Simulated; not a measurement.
# NSiH, PBE: a self-consistent calculation at fixed positions

Program: an electronic-structure code (development build), plane waves with its own PAW datasets. The system is an isolated atom, molecule or cluster in a periodic box.

## Input

Lengths are in Å, energies in eV and positions fractional. Keys for the starting density, mixing and convergence are left out.

```yaml
crystal:
  lattice:
    - [9.818837, 0.0, 0.0]
    - [0.0, 9.286484, 0.0]
    - [0.0, 0.0, 7.911657]
  atoms:
    - { symbol: "N", position: [0.384610172, 0.593341817, 0.477324107] }
    - { symbol: Si, position: [0.498051533, 0.49805161, 0.508930375] }
    - { symbol: H, position: [0.615389828, 0.406658183, 0.522675893] }
kpoints:
  mp_grid: { grid: [1, 1, 1], shift: [0.0, 0.0, 0.0] }
magnetization:
  spin_polarized: false
scf:
  occupations: { method: gaussian, width: 0.166 }
  lower_state_search: "off"
hamiltonian:
  pseudopotentials: { kind: paw }
  xc: pbe
basis:
  ecutwfc: 420
```

## Result

- Free energy: -1030.8077 eV per cell, -343.6026 eV per atom (its zero depends on the PAW datasets)
- Energy extrapolated to zero smearing: -1030.8077 eV per cell
- Valence electrons: 10
- k-points at the start of the run: 1
- Spin: not polarised

Electrons near each atom are the smooth valence density's integral over a sphere (radii in Å: N 1.02, Si 1.40, H 0.66). The spheres may overlap, only waves up to 11 Å⁻¹ are summed, and the values aren't ionic charges.

| Atom | Electrons |
|---|---|
| N 1 | 4.86 |
| Si 2 | 4.71 |
| H 3 | 0.71 |

Long-wave Fourier components of the smooth valence density, as its integral over the cell times exp(-iG·r), in electrons:

| h k l | d, Å | Re | Im |
|---|---|---|---|
| 1 0 0 | 9.819 | -7.74 | -2.97 |
| 0 1 0 | 9.287 | -8.21 | 2.39 |
| 0 0 1 | 7.912 | -8.92 | -0.45 |
| 1 1 0 | 6.747 | 8.58 | 0.64 |
| 1 -1 0 | 6.747 | 4.22 | 4.05 |
| 1 0 1 | 6.161 | 6.35 | 3.00 |
| 1 0 -1 | 6.161 | 7.43 | 2.41 |
| 0 1 1 | 6.022 | 7.77 | -1.85 |
| 0 1 -1 | 6.022 | 6.87 | -2.52 |
| 1 1 1 | 5.134 | -7.59 | -0.99 |
| 1 1 -1 | 5.134 | -7.81 | -0.17 |
| 1 -1 1 | 5.134 | -2.93 | -3.73 |
| 1 -1 -1 | 5.134 | -4.43 | -3.66 |
| 2 0 0 | 4.909 | 2.84 | 3.82 |

This state isn't known to be the ground state.
